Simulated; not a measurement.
# TeH, r2SCAN: a self-consistent calculation at fixed positions

Program: an electronic-structure code (development build), plane waves with its own PAW datasets. The system is an isolated atom, molecule or cluster in a periodic box.

## Input

Lengths are in Å, energies in eV and positions fractional. Keys for the starting density, mixing and convergence are left out.

```yaml
crystal:
  lattice:
    - [9.755901, 0.0, 0.0]
    - [0.0, 11.300634, 0.0]
    - [0.0, 0.0, 10.514089]
  atoms:
    - { symbol: Te, position: [0.481962068, 0.561132994, 0.534493627], spin: 0.5 }
    - { symbol: H, position: [0.518037932, 0.438867006, 0.465506373], spin: 0.5 }
kpoints:
  mp_grid: { grid: [1, 1, 1], shift: [0.0, 0.0, 0.0] }
magnetization:
  spin_polarized: true
scf:
  occupations: { method: gaussian, width: 0.1128 }
hamiltonian:
  pseudopotentials: { kind: paw }
  xc: r2scan
basis:
  ecutwfc: 500
```

## Result

- Free energy: -7009.1027 eV per cell, -3504.5514 eV per atom (its zero depends on the PAW datasets)
- Energy extrapolated to zero smearing: -7009.1027 eV per cell
- Valence electrons: 17
- k-points at the start of the run: 1
- Spin: collinear
- Total spin moment of the cell: about 1.0 μB

Electrons near each atom are the smooth valence density's integral over a sphere (radii in Å: Te 1.40, H 0.66). The spheres may overlap, only waves up to 11 Å⁻¹ are summed, and the values aren't ionic charges. The spin moments are the program's own, from other spheres that don't overlap.

| Atom | Electrons | Spin moment, μB |
|---|---|---|
| Te 1 | 14.09 | 0.05 |
| H 2 | 0.70 | -0.01 |

Long-wave Fourier components of the smooth valence density, as its integral over the cell times exp(-iG·r), in electrons:

| h k l | d, Å | Re | Im |
|---|---|---|---|
| 0 1 0 | 11.301 | -15.1 | 5.38 |
| 0 0 1 | 10.514 | -15.7 | 3.06 |
| 1 0 0 | 9.756 | -15.9 | -1.60 |
| 0 1 1 | 7.698 | 12.8 | -7.73 |
| 0 1 -1 | 7.698 | 15.1 | -2.25 |
| 1 1 0 | 7.385 | 14.7 | -3.60 |
| 1 -1 0 | 7.385 | 13.5 | 6.48 |
| 1 0 1 | 7.152 | 15.2 | -1.39 |
| 1 0 -1 | 7.152 | 14.3 | 4.31 |
| 1 1 1 | 6.043 | -13.0 | 6.05 |
| 1 1 -1 | 6.043 | -14.3 | 0.68 |
| 1 -1 1 | 6.043 | -14.1 | -3.58 |
| 1 -1 -1 | 6.043 | -11.0 | -8.43 |
| 0 2 0 | 5.650 | 10.3 | -8.74 |

This state isn't known to be the ground state.
